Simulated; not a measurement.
# K4P4Na2In2, PBEsol: a self-consistent calculation at fixed positions

Program: an electronic-structure code (development build), plane waves with its own PAW datasets. The cell is disordered. It was generated, and needn't be a real material.

## Input

Lengths are in Å, energies in eV and positions fractional. Keys for the starting density, mixing and convergence are left out.

```yaml
crystal:
  lattice:
    - [6.973481, 0.025481, -0.935165]
    - [-0.021921, 7.279632, 0.1339]
    - [0.636555, 0.283322, 6.857554]
  atoms:
    - { symbol: K, position: [0.158506, 0.719381, 0.426455] }
    - { symbol: K, position: [0.715217, 0.934323, 0.250735] }
    - { symbol: K, position: [0.595019, 0.710661, 0.722985] }
    - { symbol: K, position: [0.540091, 0.201507, 0.819743] }
    - { symbol: P, position: [0.926393, 0.242907, 0.026633] }
    - { symbol: P, position: [0.304765, 0.922806, 0.066869] }
    - { symbol: P, position: [0.4255, 0.393471, 0.429015] }
    - { symbol: P, position: [0.257976, 0.242609, 0.151078] }
    - { symbol: Na, position: [0.999111, 0.959494, 0.789432] }
    - { symbol: Na, position: [0.81813, 0.377521, 0.377466] }
    - { symbol: In, position: [0.113065, 0.352861, 0.709759] }
    - { symbol: In, position: [0.952579, 0.603504, 0.023724] }
kpoints:
  mp_grid: { grid: [3, 3, 3], shift: [0.5, 0.5, 0.0] }
magnetization:
  spin_polarized: false
scf:
  occupations: { method: fermi_dirac }
  lower_state_search: "off"
hamiltonian:
  pseudopotentials: { kind: paw }
  xc: pbesol
basis:
  ecutwfc: 420
```

## Result

- Free energy: -23025.5101 eV per cell, -1918.7925 eV per atom (its zero depends on the PAW datasets)
- Energy extrapolated to zero smearing: -23025.4058 eV per cell
- Valence electrons: 100
- k-points at the start of the run: 14
- Spin: not polarised

Electrons near each atom are the smooth valence density's integral over a sphere (radii in Å: K 1.40, P 1.39, Na 1.40, In 1.40). The spheres may overlap, only waves up to 11 Å⁻¹ are summed, and the values aren't ionic charges.

| Atom | Electrons |
|---|---|
| K 1 | 7.91 |
| K 2 | 7.87 |
| K 3 | 7.84 |
| K 4 | 7.92 |
| P 5 | 4.45 |
| P 6 | 4.25 |
| P 7 | 4.21 |
| P 8 | 4.22 |
| Na 9 | 8.38 |
| Na 10 | 8.36 |
| In 11 | 11.44 |
| In 12 | 11.47 |

Long-wave Fourier components of the smooth valence density, as its integral over the cell times exp(-iG·r), in electrons:

| h k l | d, Å | Re | Im |
|---|---|---|---|
| 0 1 0 | 7.268 | -7.32 | -4.15 |
| 1 0 0 | 7.030 | 18.5 | 2.54 |
| 0 0 1 | 6.875 | 6.36 | 7.43 |
| 0 1 1 | 5.149 | 12.6 | 1.28 |
| 1 1 0 | 5.055 | -11.3 | 3.56 |
| 1 -1 0 | 5.052 | -5.96 | -0.29 |
| 1 0 -1 | 5.018 | 0.83 | 1.75 |
| 0 1 -1 | 4.854 | 2.47 | 0.30 |
| 1 0 1 | 4.819 | 12.9 | 4.04 |
| 1 -1 -1 | 4.215 | 5.25 | -22.1 |
| 1 1 1 | 4.096 | -8.98 | -0.62 |
| 1 1 -1 | 4.049 | -13.5 | 3.24 |
| 1 -1 1 | 3.941 | -4.94 | 5.59 |
| 0 2 0 | 3.634 | -8.03 | 10.5 |

This state isn't known to be the ground state.
